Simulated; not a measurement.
# B4I4Ir4, PBE: a self-consistent calculation at fixed positions

Program: an electronic-structure code (development build), plane waves with its own PAW datasets. The cell is a known structure type with other elements put in, then strained and with its atoms displaced. It was generated, and needn't be a real material.

## Input

Lengths are in Å, energies in eV and positions fractional. Keys for the starting density, mixing and convergence are left out.

```yaml
crystal:
  lattice:
    - [-0.024224, 5.450132, 4.2199]
    - [0.165172, -5.277594, 3.991334]
    - [6.256012, -0.195651, -3.997782]
  atoms:
    - { symbol: B, position: [0.691812, 0.323945, 0.951067] }
    - { symbol: B, position: [0.339138, 0.705797, 0.022764] }
    - { symbol: B, position: [0.496905, 0.596969, 0.537772] }
    - { symbol: B, position: [0.059154, 0.934992, 0.455068] }
    - { symbol: I, position: [0.860388, 0.547249, 0.747362] }
    - { symbol: I, position: [0.814068, 0.163274, 0.298275] }
    - { symbol: I, position: [0.876298, 0.046096, 0.758737] }
    - { symbol: I, position: [0.277078, 0.112452, 0.243284] }
    - { symbol: Ir, position: [0.680528, 0.652538, 0.295525] }
    - { symbol: Ir, position: [0.31743, 0.353756, 0.719641] }
    - { symbol: Ir, position: [0.134481, 0.606576, 0.223439] }
    - { symbol: Ir, position: [0.385148, 0.901753, 0.781881] }
kpoints:
  mp_grid: { grid: [3, 3, 3], shift: [0.5, 0.5, 0.0] }
magnetization:
  spin_polarized: false
scf:
  occupations: { method: fermi_dirac }
  lower_state_search: "off"
hamiltonian:
  pseudopotentials: { kind: paw }
  xc: pbe
basis:
  ecutwfc: 420
```

## Result

- Free energy: -78396.5536 eV per cell, -6533.0461 eV per atom (its zero depends on the PAW datasets)
- Energy extrapolated to zero smearing: -78396.3429 eV per cell
- Valence electrons: 148
- k-points at the start of the run: 14
- Spin: not polarised

Electrons near each atom are the smooth valence density's integral over a sphere (radii in Å: B 1.15, I 1.40, Ir 1.40). The spheres may overlap, only waves up to 11 Å⁻¹ are summed, and the values aren't ionic charges.

| Atom | Electrons |
|---|---|
| B 1 | 2.08 |
| B 2 | 2.13 |
| B 3 | 2.11 |
| B 4 | 2.19 |
| I 5 | 14.96 |
| I 6 | 14.93 |
| I 7 | 14.93 |
| I 8 | 14.93 |
| Ir 9 | 15.45 |
| Ir 10 | 15.42 |
| Ir 11 | 15.41 |
| Ir 12 | 15.38 |

Long-wave Fourier components of the smooth valence density, as its integral over the cell times exp(-iG·r), in electrons:

| h k l | d, Å | Re | Im |
|---|---|---|---|
| 0 0 1 | 6.321 | -4.78 | 1.19 |
| 1 0 0 | 5.903 | 7.07 | -1.01 |
| 1 0 -1 | 5.872 | -1.41 | -3.23 |
| 0 1 0 | 5.812 | 0.35 | -1.38 |
| 0 1 -1 | 5.588 | -1.18 | 0.22 |
| 1 -1 0 | 5.358 | 0.44 | 0.17 |
| 1 -1 -1 | 4.162 | -10.7 | -3.94 |
| 1 1 -1 | 4.101 | 1.13 | 3.88 |
| 1 -1 1 | 4.016 | -14.2 | -0.55 |
| 0 1 1 | 3.598 | 3.93 | 4.96 |
| 1 0 1 | 3.570 | -0.14 | -10.2 |
| 1 0 -2 | 3.550 | 8.39 | 3.24 |
| 1 1 0 | 3.497 | -5.36 | -7.38 |
| 0 1 -2 | 3.440 | -0.52 | -5.96 |

This state isn't known to be the ground state.
